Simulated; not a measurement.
# Pd2CeGa3, PBE: a self-consistent calculation at fixed positions

Program: an electronic-structure code (development build), plane waves with its own PAW datasets. The cell is strained, with displaced atoms. It was generated, and needn't be a real material.

## Input

Lengths are in Å, energies in eV and positions fractional. Keys for the starting density, mixing and convergence are left out.

```yaml
crystal:
  lattice:
    - [5.435092, -0.098324, 0.135211]
    - [-2.802697, 4.76408, -0.117171]
    - [0.10658, -0.045114, 4.342324]
  atoms:
    - { symbol: Pd, position: [0.335662, 0.666069, 0.996186] }
    - { symbol: Pd, position: [0.65045, 0.316047, 0.000189] }
    - { symbol: Ce, position: [0.998364, 4.1e-05, 0.043695] }
    - { symbol: Ga, position: [0.49907, 0.005263, 0.492585] }
    - { symbol: Ga, position: [0.500415, 0.51282, 0.506125] }
    - { symbol: Ga, position: [0.985914, 0.504668, 0.497516] }
kpoints:
  mp_grid: { grid: [4, 4, 4], shift: [0.5, 0.0, 0.5] }
magnetization:
  spin_polarized: true
scf:
  occupations: { method: fermi_dirac }
hamiltonian:
  pseudopotentials: { kind: paw }
  xc: pbe
basis:
  ecutwfc: 420
```

## Result

- Free energy: -31874.6088 eV per cell, -5312.4348 eV per atom (its zero depends on the PAW datasets)
- Energy extrapolated to zero smearing: -31874.4925 eV per cell
- Valence electrons: 87
- k-points at the start of the run: 32
- Spin: collinear
- Total spin moment of the cell: about 0.8 μB

Electrons near each atom are the smooth valence density's integral over a sphere (radii in Å: Pd 1.40, Ce 1.40, Ga 1.40). The spheres may overlap, only waves up to 11 Å⁻¹ are summed, and the values aren't ionic charges. The spin moments are the program's own, from other spheres that don't overlap.

| Atom | Electrons | Spin moment, μB |
|---|---|---|
| Pd 1 | 17.39 | -0.01 |
| Pd 2 | 17.40 | -0.01 |
| Ce 3 | 9.26 | 0.72 |
| Ga 4 | 12.17 | 0.00 |
| Ga 5 | 12.15 | 0.00 |
| Ga 6 | 12.17 | 0.00 |

Long-wave Fourier components of the smooth valence density, as its integral over the cell times exp(-iG·r), in electrons:

| h k l | d, Å | Re | Im |
|---|---|---|---|
| 1 -1 0 | 4.777 | -17.9 | -0.60 |
| 0 1 0 | 4.712 | -16.7 | 0.09 |
| 1 0 0 | 4.633 | -19.6 | 0.30 |
| 0 0 1 | 4.338 | 3.96 | -1.92 |
| 1 -1 1 | 3.299 | 1.86 | 0.34 |
| 0 1 -1 | 3.223 | 3.44 | 0.82 |
| 1 0 1 | 3.218 | 1.11 | -2.95 |
| 0 1 1 | 3.161 | 2.74 | -3.49 |
| 1 -1 -1 | 3.130 | 2.29 | 1.46 |
| 1 0 -1 | 3.117 | 0.43 | 0.20 |
| 1 -2 0 | 2.761 | 16.8 | -2.19 |
| 2 -1 0 | 2.714 | 16.6 | -1.29 |
| 1 1 0 | 2.678 | 15.9 | 1.16 |
| 2 -2 0 | 2.389 | 16.5 | 3.97 |

This state isn't known to be the ground state. An open f shell has many self-consistent states, and a run often ends in a higher one.
